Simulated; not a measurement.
# SiLiGa, PBEsol with spin-orbit coupling: a self-consistent calculation at fixed positions

Program: an electronic-structure code (development build), plane waves with its own PAW datasets. The cell is strained, with displaced atoms. It was generated, and needn't be a real material.

## Input

Lengths are in Å, energies in eV and positions fractional. Keys for the starting density, mixing and convergence are left out.

```yaml
crystal:
  lattice:
    - [0.001475, 3.034818, 3.058321]
    - [3.091506, 0.011563, 3.048233]
    - [3.118603, 3.051827, -0.015534]
  atoms:
    - { symbol: Si, position: [0.487024, 0.5062, 0.497319] }
    - { symbol: Li, position: [0.005191, 0.988308, 0.014844] }
    - { symbol: Ga, position: [0.257866, 0.260881, 0.230927] }
kpoints:
  mp_grid: { grid: [5, 5, 5], shift: [0.0, 0.5, 0.0] }
magnetization:
  noncollinear: true
  spin_orbit: true
scf:
  occupations: { method: fermi_dirac }
hamiltonian:
  pseudopotentials: { kind: paw_fr }
  xc: pbesol
basis:
  ecutwfc: 420
```

## Result

- Free energy: -4568.0751 eV per cell, -1522.6917 eV per atom (its zero depends on the PAW datasets)
- Energy extrapolated to zero smearing: -4568.0708 eV per cell
- Valence electrons: 20
- k-points at the start of the run: 63
- Spin: spinor wavefunctions, with every site's spin moment under 0.01 μB

Electrons near each atom are the smooth valence density's integral over a sphere (radii in Å: Si 1.40, Li 1.40, Ga 1.40). The spheres may overlap, only waves up to 11 Å⁻¹ are summed, and the values aren't ionic charges.

| Atom | Electrons |
|---|---|
| Si 1 | 3.08 |
| Li 2 | 2.68 |
| Ga 3 | 12.05 |

Long-wave Fourier components of the smooth valence density, as the integral over the cell of the density times exp(-iG·r), in electrons:

| h k l | d, Å | Re | Im |
|---|---|---|---|
| 0 0 1 | 3.565 | 1.57 | -10.1 |
| 1 1 1 | 3.541 | 0.38 | 9.67 |
| 1 0 0 | 3.538 | -0.06 | -10.0 |
| 0 1 0 | 3.523 | -0.26 | -9.60 |
| 0 1 1 | 3.104 | -6.25 | -0.54 |
| 1 1 0 | 3.061 | -6.19 | 1.20 |
| 1 0 1 | 3.037 | -6.25 | -0.78 |
| 1 0 -1 | 2.189 | 8.98 | -1.14 |
| 1 1 2 | 2.181 | 8.97 | 0.68 |
| 1 2 1 | 2.171 | 9.00 | -0.45 |
| 1 -1 0 | 2.161 | 8.99 | -0.01 |
| 0 1 -1 | 2.158 | 8.83 | -1.12 |
| 2 1 1 | 2.154 | 8.94 | -0.47 |
| 0 1 2 | 1.875 | 0.42 | 6.23 |

This state isn't known to be the ground state.
